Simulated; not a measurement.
# AgZn2Cu, a composed functional: a self-consistent calculation at fixed positions

Program: an electronic-structure code (development build), plane waves with its own PAW datasets. The cell is a known structure type with other elements put in, then strained and with its atoms displaced. It was generated, and needn't be a real material.

## Input

Lengths are in Å, energies in eV and positions fractional. Keys for the starting density, mixing and convergence are left out.

```yaml
crystal:
  lattice:
    - [-0.207056, 3.199134, 3.128764]
    - [3.007657, -0.105941, 3.02765]
    - [3.042068, 3.132431, -0.140352]
  atoms:
    - { symbol: Ag, position: [0.942833, 0.04698, 0.941028] }
    - { symbol: Zn, position: [0.300078, 0.279149, 0.202653] }
    - { symbol: Zn, position: [0.758852, 0.826828, 0.64999] }
    - { symbol: Cu, position: [0.558145, 0.472919, 0.523863] }
kpoints:
  mp_grid: { grid: [5, 5, 5], shift: [0.0, 0.5, 0.0] }
magnetization:
  spin_polarized: false
scf:
  occupations: { method: fermi_dirac, width: 0.0459 }
  lower_state_search: "off"
hamiltonian:
  pseudopotentials: { kind: paw }
  xc:
    exchange: { pbe: { weight: 1.0, kappa: 0.839, mu: 0.2008 } }
    correlation: pbe
basis:
  ecutwfc: 420
```

## Result

- Free energy: -20815.9690 eV per cell, -5203.9922 eV per atom (its zero depends on the PAW datasets)
- Energy extrapolated to zero smearing: -20815.9659 eV per cell
- Valence electrons: 62
- k-points at the start of the run: 63
- Spin: not polarised

Electrons near each atom are the smooth valence density's integral over a sphere (radii in Å: Ag 1.40, Zn 1.40, Cu 1.40). The spheres may overlap, only waves up to 11 Å⁻¹ are summed, and the values aren't ionic charges.

| Atom | Electrons |
|---|---|
| Ag 1 | 18.22 |
| Zn 2 | 11.23 |
| Zn 3 | 11.38 |
| Cu 4 | 18.50 |

Long-wave Fourier components of the smooth valence density, as its integral over the cell times exp(-iG·r), in electrons:

| h k l | d, Å | Re | Im |
|---|---|---|---|
| 1 0 0 | 3.798 | -3.68 | 11.3 |
| 0 0 1 | 3.694 | -5.00 | 6.21 |
| 0 1 0 | 3.635 | 0.74 | -7.72 |
| 1 1 1 | 3.477 | 0.65 | 11.0 |
| 1 0 1 | 3.215 | 6.82 | -3.19 |
| 1 1 0 | 3.141 | 12.6 | 6.55 |
| 0 1 1 | 3.118 | 10.7 | -0.96 |
| 1 0 -1 | 2.304 | 33.4 | -11.4 |
| 1 -1 0 | 2.303 | 32.1 | 1.61 |
| 0 1 -1 | 2.264 | 28.7 | -11.6 |
| 2 1 1 | 2.229 | 28.9 | -4.40 |
| 1 1 2 | 2.179 | 28.9 | 6.06 |
| 1 2 1 | 2.132 | 33.1 | -5.88 |
| 2 0 1 | 1.966 | 1.82 | 16.4 |

This state isn't known to be the ground state.
